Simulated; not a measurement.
# Cs3AlF6, PBE: a self-consistent calculation at fixed positions

Program: an electronic-structure code (development build), plane waves with its own PAW datasets. The cell is disordered. It was generated, and needn't be a real material.

## Input

Lengths are in Å, energies in eV and positions fractional. Keys for the starting density, mixing and convergence are left out.

```yaml
crystal:
  lattice:
    - [5.83373, 0.047666, -0.887823]
    - [-0.634352, 6.535545, 0.014014]
    - [0.229971, -0.962868, 5.855194]
  atoms:
    - { symbol: Cs, position: [0.835761, 0.222879, 0.048677] }
    - { symbol: Cs, position: [0.306161, 0.227716, 0.580034] }
    - { symbol: Cs, position: [0.525191, 0.724111, 0.231232] }
    - { symbol: Al, position: [0.133117, 0.856309, 0.875861] }
    - { symbol: F, position: [0.615193, 0.66679, 0.695245] }
    - { symbol: F, position: [0.071125, 0.792065, 0.316439] }
    - { symbol: F, position: [0.474161, 0.918601, 0.828279] }
    - { symbol: F, position: [0.724834, 0.417887, 0.480091] }
    - { symbol: F, position: [0.872043, 0.99471, 0.526105] }
    - { symbol: F, position: [0.054842, 0.624695, 0.063518] }
kpoints:
  mp_grid: { grid: [3, 3, 3], shift: [0.5, 0.5, 0.5] }
magnetization:
  spin_polarized: false
scf:
  occupations: { method: fermi_dirac }
  lower_state_search: "off"
hamiltonian:
  pseudopotentials: { kind: paw }
  xc: pbe
basis:
  ecutwfc: 420
```

## Result

- Free energy: -22398.6926 eV per cell, -2239.8693 eV per atom (its zero depends on the PAW datasets)
- Energy extrapolated to zero smearing: -22398.5778 eV per cell
- Valence electrons: 72
- k-points at the start of the run: 14
- Spin: not polarised

Electrons near each atom are the smooth valence density's integral over a sphere (radii in Å: Cs 1.40, Al 1.40, F 0.96). The spheres may overlap, only waves up to 11 Å⁻¹ are summed, and the values aren't ionic charges.

| Atom | Electrons |
|---|---|
| Cs 1 | 6.71 |
| Cs 2 | 6.71 |
| Cs 3 | 6.73 |
| Al 4 | 1.73 |
| F 5 | 6.54 |
| F 6 | 6.59 |
| F 7 | 6.64 |
| F 8 | 6.59 |
| F 9 | 6.60 |
| F 10 | 6.66 |

Long-wave Fourier components of the smooth valence density, as its integral over the cell times exp(-iG·r), in electrons:

| h k l | d, Å | Re | Im |
|---|---|---|---|
| 0 1 0 | 6.441 | 2.61 | 12.1 |
| 1 0 0 | 5.830 | 0.16 | 9.12 |
| 0 0 1 | 5.811 | -6.65 | -0.20 |
| 0 1 -1 | 4.746 | -5.93 | -0.25 |
| 1 -1 0 | 4.575 | -2.26 | -1.44 |
| 1 0 -1 | 4.407 | 3.74 | 6.98 |
| 1 1 0 | 4.107 | 4.37 | -5.68 |
| 0 1 1 | 3.982 | 2.72 | 9.92 |
| 1 0 1 | 3.875 | 0.21 | -18.8 |
| 1 1 -1 | 3.726 | -14.1 | 11.2 |
| 1 -1 1 | 3.637 | -22.4 | 11.9 |
| 1 -1 -1 | 3.554 | -11.9 | 0.14 |
| 0 2 0 | 3.220 | -5.77 | -0.32 |
| 1 1 1 | 3.075 | 2.21 | -8.04 |

This state isn't known to be the ground state.
